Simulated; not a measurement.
# PdTl, r2SCAN: a self-consistent calculation at fixed positions

Program: an electronic-structure code (development build), plane waves with its own PAW datasets. The cell is a known structure type with other elements put in, at an estimated volume. It was generated, and needn't be a real material.

## Input

Lengths are in Å, energies in eV and positions fractional. Keys for the starting density, mixing and convergence are left out.

```yaml
crystal:
  lattice:
    - [0.0, 2.85268431, 2.85268431]
    - [2.85268431, 0.0, 2.85268431]
    - [2.85268431, 2.85268431, 0.0]
  atoms:
    - { symbol: Pd, position: [0.0, 0.0, 0.0] }
    - { symbol: Tl, position: [0.5, 0.5, 0.5] }
kpoints:
  mp_grid: { grid: [6, 6, 6], shift: [0.0, 0.0, 0.0] }
magnetization:
  spin_polarized: false
scf:
  occupations: { method: cold, width: 0.0537 }
  lower_state_search: "off"
hamiltonian:
  pseudopotentials: { kind: paw }
  xc: r2scan
basis:
  ecutwfc: 500
```

## Result

- Free energy: -18444.3772 eV per cell, -9222.1886 eV per atom (its zero depends on the PAW datasets)
- Energy extrapolated to zero smearing: -18444.3765 eV per cell
- Valence electrons: 31
- k-points at the start of the run: 16
- Spin: not polarised

Electrons near each atom are the smooth valence density's integral over a sphere (radii in Å: Pd 1.40, Tl 1.40). The spheres may overlap, only waves up to 11 Å⁻¹ are summed, and the values aren't ionic charges.

| Atom | Electrons |
|---|---|
| Pd 1 | 17.21 |
| Tl 2 | 11.32 |

Long-wave Fourier components of the smooth valence density, as its integral over the cell times exp(-iG·r), in electrons:

| h k l | d, Å | Re | Im |
|---|---|---|---|
| 0 0 1 | 3.294 | 4.94 | 0.00 |
| 0 1 0 | 3.294 | 4.94 | 0.00 |
| 1 0 0 | 3.294 | 4.94 | 0.00 |
| 1 1 1 | 3.294 | 4.94 | 0.00 |
| 0 1 1 | 2.853 | 17.7 | 0.00 |
| 1 0 1 | 2.853 | 17.7 | 0.00 |
| 1 1 0 | 2.853 | 17.7 | 0.00 |
| 0 1 -1 | 2.017 | 11.5 | 0.00 |
| 1 0 -1 | 2.017 | 11.5 | 0.00 |
| 1 1 2 | 2.017 | 11.5 | 0.00 |
| 1 2 1 | 2.017 | 11.5 | 0.00 |
| 1 -1 0 | 2.017 | 11.5 | 0.00 |
| 2 1 1 | 2.017 | 11.5 | 0.00 |
| 1 1 -1 | 1.720 | 2.97 | 0.00 |

This state isn't known to be the ground state.
